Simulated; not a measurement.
# P2Fe2Se6, PBE: a self-consistent calculation at fixed positions

Program: an electronic-structure code (development build), plane waves with its own PAW datasets. The cell is strained, with displaced atoms. It was generated, and needn't be a real material.

## Input

Lengths are in Å, energies in eV and positions fractional. Keys for the starting density, mixing and convergence are left out.

```yaml
crystal:
  lattice:
    - [6.016323, 0.016199, -0.016222]
    - [-2.994133, 5.235349, -0.025515]
    - [-3.020575, 1.698812, 6.59569]
  atoms:
    - { symbol: P, position: [0.554337, 0.42748, 0.670977] }
    - { symbol: Fe, position: [0.813711, 0.151364, 0.498317] }
    - { symbol: Fe, position: [0.161617, 0.838089, 0.502508] }
    - { symbol: Se, position: [0.569539, 0.060209, 0.733963] }
    - { symbol: Se, position: [0.928933, 0.771475, 0.709688] }
    - { symbol: Se, position: [0.226408, 0.434766, 0.734014] }
    - { symbol: P, position: [0.473071, 0.552131, 0.352321] }
    - { symbol: Se, position: [0.423797, 0.912425, 0.241291] }
    - { symbol: Se, position: [0.082958, 0.257227, 0.239689] }
    - { symbol: Se, position: [0.757991, 0.609511, 0.239905] }
kpoints:
  mp_grid: { grid: [4, 4, 3], shift: [0.5, 0.5, 0.5] }
magnetization:
  spin_polarized: false
scf:
  occupations: { method: fermi_dirac }
  lower_state_search: "off"
hamiltonian:
  pseudopotentials: { kind: paw }
  xc: pbe
basis:
  ecutwfc: 420
```

## Result

- Free energy: -43286.2111 eV per cell, -4328.6211 eV per atom (its zero depends on the PAW datasets)
- Energy extrapolated to zero smearing: -43286.1076 eV per cell
- Valence electrons: 138
- k-points at the start of the run: 24
- Spin: not polarised

Electrons near each atom are the smooth valence density's integral over a sphere (radii in Å: P 1.39, Fe 1.40, Se 1.40). The spheres may overlap, only waves up to 11 Å⁻¹ are summed, and the values aren't ionic charges.

| Atom | Electrons |
|---|---|
| P 1 | 5.36 |
| Fe 2 | 15.54 |
| Fe 3 | 15.75 |
| Se 4 | 15.24 |
| Se 5 | 15.27 |
| Se 6 | 15.09 |
| P 7 | 5.63 |
| Se 8 | 15.15 |
| Se 9 | 15.06 |
| Se 10 | 15.25 |

Long-wave Fourier components of the smooth valence density, as its integral over the cell times exp(-iG·r), in electrons:

| h k l | d, Å | Re | Im |
|---|---|---|---|
| 0 0 1 | 6.598 | -37.7 | -0.21 |
| 0 1 0 | 5.084 | 11.8 | 5.37 |
| 1 0 0 | 5.043 | 8.78 | 0.23 |
| 1 -1 -1 | 5.033 | 7.00 | 6.27 |
| 1 0 -1 | 4.645 | -12.6 | -2.94 |
| 1 -1 0 | 4.611 | -10.1 | 3.30 |
| 0 1 1 | 4.609 | -11.4 | -1.29 |
| 0 1 -1 | 3.622 | -12.8 | -3.74 |
| 1 -1 -2 | 3.584 | -6.07 | -4.02 |
| 1 0 1 | 3.575 | -9.16 | -0.52 |
| 0 0 2 | 3.299 | -44.1 | -14.3 |
| 1 0 -2 | 3.173 | 9.98 | 5.94 |
| 1 -1 1 | 3.154 | 10.8 | -1.13 |
| 0 1 2 | 3.140 | 15.5 | -3.33 |

This state isn't known to be the ground state.
